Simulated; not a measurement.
# Hg2La, HSE06: a self-consistent calculation at fixed positions

Program: an electronic-structure code (development build), plane waves with its own PAW datasets. The cell matches entry 1538192 of the Crystallography Open Database, at 0.996 times its volume per atom.

## Input

Lengths are in Å, energies in eV and positions fractional. Keys for the starting density, mixing and convergence are left out.

```yaml
crystal:
  lattice:
    - [4.952737, 0.0, 0.0]
    - [-2.476368, 4.2892, 0.0]
    - [0.0, 0.0, 3.644655]
  atoms:
    - { symbol: Hg, position: [0.3333, 0.6667, 0.45] }
    - { symbol: Hg, position: [0.6667, 0.3333, 0.55] }
    - { symbol: La, position: [0.0, 0.0, 0.0] }
kpoints:
  mp_grid: { grid: [3, 3, 3], shift: [0, 0, 0] }
magnetization:
  spin_polarized: false
scf:
  occupations: { method: fermi_dirac }
hamiltonian:
  pseudopotentials: { kind: paw }
  xc: hse06
basis:
  ecutwfc: 420
```

## Result

The hybrid ran on the mesh above. Its free energy and density were then corrected to a 4×4×5 mesh, by adding the change that a PBE run showed between the two meshes.

- Free energy: -33889.6182 eV per cell, -11296.5394 eV per atom (its zero depends on the PAW datasets)
- Valence electrons: 51
- k-points at the start of the run: 10
- Spin: not polarised

Electrons near each atom are the smooth valence density's integral over a sphere (radii in Å: Hg 1.40, La 1.40). The spheres may overlap, only waves up to 11 Å⁻¹ are summed, and the values aren't ionic charges.

| Atom | Electrons |
|---|---|
| Hg 1 | 18.69 |
| Hg 2 | 18.69 |
| La 3 | 8.15 |

Long-wave Fourier components of the smooth valence density, as its integral over the cell times exp(-iG·r), in electrons:

| h k l | d, Å | Re | Im |
|---|---|---|---|
| 1 0 0 | 4.289 | -9.38 | 0.00 |
| 0 1 0 | 4.289 | -9.38 | 0.00 |
| 1 -1 0 | 4.289 | -9.39 | 0.00 |
| 0 0 1 | 3.645 | -22.1 | 0.00 |
| 0 1 1 | 2.777 | 20.7 | 0.00 |
| 0 1 -1 | 2.777 | 8.21 | 0.00 |
| 1 0 1 | 2.777 | 8.21 | 0.00 |
| 1 0 -1 | 2.777 | 20.7 | 0.00 |
| 1 -1 1 | 2.777 | 20.7 | 0.00 |
| 1 -1 -1 | 2.777 | 8.23 | 0.00 |
| 1 1 0 | 2.476 | 23.3 | 0.00 |
| 1 -2 0 | 2.476 | 23.3 | 0.00 |
| 2 -1 0 | 2.476 | 23.3 | 0.00 |
| 2 0 0 | 2.145 | -6.76 | 0.00 |

This state isn't known to be the ground state.
